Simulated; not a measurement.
# Rh2Ba, ωPBEh: a self-consistent calculation at fixed positions

Program: an electronic-structure code (development build), plane waves with its own PAW datasets. The cell is a known structure type with other elements put in, at an estimated volume. It was generated, and needn't be a real material.

## Input

Lengths are in Å, energies in eV and positions fractional. Keys for the starting density, mixing and convergence are left out.

```yaml
crystal:
  lattice:
    - [2.15927164, 3.73996733, 0.0]
    - [-2.15927164, 3.73996733, 0.0]
    - [0.0, 0.0, 4.75138227]
  atoms:
    - { symbol: Rh, position: [0.3333, 0.3334, 0.5], spin: 1.0 }
    - { symbol: Rh, position: [0.6666, 0.6667, 0.5], spin: 1.0 }
    - { symbol: Ba, position: [0.0, 0.0, 0.0] }
kpoints:
  mp_grid: { grid: [5, 5, 4], shift: [0, 0, 0] }
magnetization:
  spin_polarized: true
scf:
  occupations: { method: fermi_dirac }
hamiltonian:
  pseudopotentials: { kind: paw }
  xc: wpbeh
basis:
  ecutwfc: 420
```

## Result

- Free energy: -18755.2142 eV per cell, -6251.7381 eV per atom (its zero depends on the PAW datasets)
- Energy extrapolated to zero smearing: -18755.1872 eV per cell
- Valence electrons: 44
- k-points at the start of the run: 27
- Spin: collinear
- Total spin moment of the cell: about 1.9 μB

Electrons near each atom are the smooth valence density's integral over a sphere (radii in Å: Rh 1.40, Ba 1.40). The spheres may overlap, only waves up to 11 Å⁻¹ are summed, and the values aren't ionic charges. The spin moments are the program's own, from other spheres that don't overlap.

| Atom | Electrons | Spin moment, μB |
|---|---|---|
| Rh 1 | 16.27 | 0.96 |
| Rh 2 | 16.27 | 0.96 |
| Ba 3 | 7.36 | -0.04 |

Long-wave Fourier components of the smooth valence density, as the integral over the cell of the density times exp(-iG·r), in electrons:

| h k l | d, Å | Re | Im |
|---|---|---|---|
| 0 0 1 | 4.751 | -21.9 | 0.00 |
| 0 1 0 | 3.740 | -7.71 | 0.00 |
| 1 0 0 | 3.740 | -7.71 | 0.00 |
| 1 1 0 | 3.740 | -7.70 | 0.00 |
| 0 1 1 | 2.939 | 13.8 | 0.00 |
| 0 1 -1 | 2.939 | 13.8 | 0.00 |
| 1 0 1 | 2.939 | 13.8 | 0.00 |
| 1 0 -1 | 2.939 | 13.8 | 0.00 |
| 1 1 1 | 2.939 | 13.8 | 0.00 |
| 1 1 -1 | 2.939 | 13.8 | 0.00 |
| 0 0 2 | 2.376 | 18.6 | 0.00 |
| 1 -1 0 | 2.159 | 16.4 | 0.01 |
| 1 2 0 | 2.159 | 16.4 | 0.00 |
| 2 1 0 | 2.159 | 16.4 | 0.00 |

This state isn't known to be the ground state.
